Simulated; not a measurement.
# Hg4Se4, r2SCAN50: a self-consistent calculation at fixed positions

Program: an electronic-structure code (development build), plane waves with its own PAW datasets. The cell is a crystal's, with a point defect. It was generated, and needn't be a real material.

## Input

Lengths are in Å, energies in eV and positions fractional. Keys for the starting density, mixing and convergence are left out.

```yaml
crystal:
  lattice:
    - [-3.056525, -0.011942, 2.982986]
    - [3.059207, -6.028283, 3.009551]
    - [3.110495, 6.055688, 3.013072]
  atoms:
    - { symbol: Hg, position: [0.02449, 0.997121, 0.003475] }
    - { symbol: Hg, position: [0.974671, 0.491944, 0.499421] }
    - { symbol: Hg, position: [0.495558, 0.022777, 0.485348] }
    - { symbol: Se, position: [0.500512, 0.502776, 0.003836] }
    - { symbol: Se, position: [0.006994, 0.135988, 0.389271] }
    - { symbol: Se, position: [0.973452, 0.620047, 0.863294] }
    - { symbol: Se, position: [0.539071, 0.128808, 0.877468] }
    - { symbol: Hg, position: [0.511344, 0.634446, 0.362996] }
kpoints:
  mp_grid: { grid: [3, 2, 2], shift: [0, 0, 0] }
magnetization:
  spin_polarized: false
scf:
  occupations: { method: gaussian, width: 0.01 }
hamiltonian:
  pseudopotentials: { kind: paw }
  xc: r2scan50
total_charge: -1
basis:
  ecutwfc: 500
```

## Result

The hybrid ran on the mesh above. Its free energy and density were then corrected to a 4×3×3 mesh, by adding the change that an r2SCAN run showed between the two meshes.

- Free energy: -77184.4935 eV per cell, -9648.0617 eV per atom (its zero depends on the PAW datasets)
- Valence electrons: 145
- k-points at the start of the run: 8
- Spin: not polarised

Electrons near each atom are the smooth valence density's integral over a sphere (radii in Å: Hg 1.40, Se 1.40). The spheres may overlap, only waves up to 11 Å⁻¹ are summed, and the values aren't ionic charges.

| Atom | Electrons |
|---|---|
| Hg 1 | 18.63 |
| Hg 2 | 18.82 |
| Hg 3 | 18.78 |
| Se 4 | 15.00 |
| Se 5 | 15.31 |
| Se 6 | 15.05 |
| Se 7 | 15.07 |
| Hg 8 | 18.80 |

Long-wave Fourier components of the smooth valence density, as its integral over the cell times exp(-iG·r), in electrons:

| h k l | d, Å | Re | Im |
|---|---|---|---|
| 0 0 1 | 7.038 | -6.35 | -4.29 |
| 0 1 0 | 6.996 | 0.26 | -0.93 |
| 0 1 -1 | 6.042 | 1.53 | 2.26 |
| 0 1 1 | 4.310 | 5.50 | 2.49 |
| 1 0 0 | 4.270 | -0.14 | 5.58 |
| 1 0 -1 | 3.688 | 4.81 | -6.02 |
| 1 -1 0 | 3.671 | -1.18 | -3.53 |
| 0 1 -2 | 3.658 | 6.89 | -7.39 |
| 0 2 -1 | 3.640 | 2.20 | 3.99 |
| 1 1 0 | 3.618 | -1.83 | -7.17 |
| 1 0 1 | 3.614 | -1.68 | 4.22 |
| 0 0 2 | 3.519 | 52.4 | 50.9 |
| 0 2 0 | 3.498 | 50.0 | -51.8 |
| 1 1 -1 | 3.496 | 57.8 | 47.4 |

This state isn't known to be the ground state.
